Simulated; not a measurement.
# F6MgSn, PBE: a self-consistent calculation at fixed positions

Program: an electronic-structure code (development build), plane waves with its own PAW datasets. The cell is a known structure type with other elements put in, then strained and with its atoms displaced. It was generated, and needn't be a real material.

## Input

Lengths are in Å, energies in eV and positions fractional. Keys for the starting density, mixing and convergence are left out.

```yaml
crystal:
  lattice:
    - [5.391253, 0.013945, 0.011549]
    - [-2.68355, 4.474228, 0.014623]
    - [-2.681328, 1.507711, 4.585102]
  atoms:
    - { symbol: F, position: [0.401793, 0.986276, 0.23799] }
    - { symbol: F, position: [0.994623, 0.197929, 0.231163] }
    - { symbol: F, position: [0.800479, 0.584688, 0.23238] }
    - { symbol: F, position: [0.58455, 0.018313, 0.766502] }
    - { symbol: F, position: [0.9858, 0.804016, 0.746891] }
    - { symbol: F, position: [0.171414, 0.409678, 0.748913] }
    - { symbol: Mg, position: [0.50695, 0.503786, 0.500709] }
    - { symbol: Sn, position: [0.000742, 0.99417, 0.012456] }
kpoints:
  mp_grid: { grid: [4, 4, 4], shift: [0.0, 0.0, 0.0] }
magnetization:
  spin_polarized: false
scf:
  occupations: { method: gaussian, width: 0.171 }
  lower_state_search: "off"
hamiltonian:
  pseudopotentials: { kind: paw }
  xc: pbe
basis:
  ecutwfc: 420
```

## Result

- Free energy: -12801.8517 eV per cell, -1600.2315 eV per atom (its zero depends on the PAW datasets)
- Energy extrapolated to zero smearing: -12801.8517 eV per cell
- Valence electrons: 66
- k-points at the start of the run: 36
- Spin: not polarised

Electrons near each atom are the smooth valence density's integral over a sphere (radii in Å: F 0.96, Mg 1.40, Sn 1.40). The spheres may overlap, only waves up to 11 Å⁻¹ are summed, and the values aren't ionic charges.

| Atom | Electrons |
|---|---|
| F 1 | 6.74 |
| F 2 | 6.71 |
| F 3 | 6.75 |
| F 4 | 6.70 |
| F 5 | 6.68 |
| F 6 | 6.72 |
| Mg 7 | 8.41 |
| Sn 8 | 13.02 |

Long-wave Fourier components of the smooth valence density, as its integral over the cell times exp(-iG·r), in electrons:

| h k l | d, Å | Re | Im |
|---|---|---|---|
| 0 0 1 | 4.584 | 4.80 | -0.63 |
| 1 0 0 | 4.400 | 9.34 | 1.08 |
| 1 -1 -1 | 4.371 | 7.97 | 1.02 |
| 0 1 0 | 4.249 | 8.11 | 0.14 |
| 1 -1 0 | 3.827 | 12.1 | -0.73 |
| 1 0 -1 | 3.826 | 12.6 | 0.39 |
| 0 1 1 | 3.770 | 13.7 | -0.94 |
| 1 0 1 | 2.772 | 17.7 | 0.31 |
| 1 -1 -2 | 2.757 | 19.1 | 2.01 |
| 0 1 -1 | 2.716 | 18.0 | 0.23 |
| 2 -1 -1 | 2.696 | -0.57 | -1.39 |
| 1 1 0 | 2.619 | 0.66 | -1.17 |
| 1 -2 -1 | 2.607 | 1.64 | 0.31 |
| 1 -1 1 | 2.361 | -5.22 | -0.82 |

This state isn't known to be the ground state.
